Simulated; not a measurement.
# Li3Zn3P3, PBE: a self-consistent calculation at fixed positions

Program: an electronic-structure code (development build), plane waves with its own PAW datasets. The cell is a slab in vacuum. It was generated, and needn't be a real material.

## Input

Lengths are in Å, energies in eV and positions fractional. Keys for the starting density, mixing and convergence are left out.

```yaml
crystal:
  lattice:
    - [4.143948, 0.0, 0.0]
    - [-2.047884, -3.562144, 0.0]
    - [0.0, 0.0, 25.48235071]
  atoms:
    - { symbol: Li, position: [0.164558, 0.825618, 0.3335642] }
    - { symbol: Li, position: [0.835753, 0.170763, 0.46564435] }
    - { symbol: Li, position: [0.466788, 0.447234, 0.60091861] }
    - { symbol: Zn, position: [0.504205, 0.493359, 0.39916556] }
    - { symbol: Zn, position: [0.158224, 0.835754, 0.53274527] }
    - { symbol: Zn, position: [0.800459, 0.140353, 0.6664358] }
    - { symbol: P, position: [0.827744, 0.144632, 0.36646483] }
    - { symbol: P, position: [0.498278, 0.494273, 0.49829949] }
    - { symbol: P, position: [0.14795, 0.805268, 0.6313714] }
kpoints:
  mp_grid: { grid: [5, 5, 1], shift: [0.5, 0.0, 0.0] }
magnetization:
  spin_polarized: false
scf:
  occupations: { method: fermi_dirac, width: 0.0102 }
  lower_state_search: "off"
hamiltonian:
  pseudopotentials: { kind: paw }
  xc: pbe
efield:
  axis: 3
  dipole_correction: true
  amplitude: 0.133
basis:
  ecutwfc: 420
```

## Result

- Free energy: -12841.8774 eV per cell, -1426.8753 eV per atom (its zero depends on the PAW datasets)
- Energy extrapolated to zero smearing: -12841.8774 eV per cell
- Valence electrons: 60
- k-points at the start of the run: 13
- Spin: not polarised

Electrons near each atom are the smooth valence density's integral over a sphere (radii in Å: Li 1.40, Zn 1.40, P 1.39). The spheres may overlap, only waves up to 11 Å⁻¹ are summed, and the values aren't ionic charges.

| Atom | Electrons |
|---|---|
| Li 1 | 2.68 |
| Li 2 | 2.89 |
| Li 3 | 2.89 |
| Zn 4 | 11.26 |
| Zn 5 | 11.25 |
| Zn 6 | 11.06 |
| P 7 | 4.54 |
| P 8 | 4.59 |
| P 9 | 4.52 |

Long-wave Fourier components of the smooth valence density, as its integral over the cell times exp(-iG·r), in electrons:

| h k l | d, Å | Re | Im |
|---|---|---|---|
| 0 0 1 | 25.482 | -45.6 | 4.11 |
| 0 0 2 | 12.741 | 14.3 | -2.55 |
| 0 0 3 | 8.494 | 9.91 | -3.24 |
| 0 0 4 | 6.371 | -12.8 | 5.84 |
| 0 0 5 | 5.096 | 0.21 | 0.05 |
| 0 0 6 | 4.247 | 11.3 | -11.5 |
| 0 0 7 | 3.640 | -11.3 | 19.9 |
| 1 0 0 | 3.593 | -1.09 | 1.08 |
| 1 -1 0 | 3.571 | 0.28 | -1.14 |
| 0 1 0 | 3.562 | 1.21 | -0.03 |
| 1 0 1 | 3.557 | -1.58 | 9.18 |
| 1 0 -1 | 3.557 | 5.24 | -4.50 |
| 1 -1 1 | 3.537 | -4.89 | -4.42 |
| 1 -1 -1 | 3.537 | 1.04 | 12.3 |

This state isn't known to be the ground state.
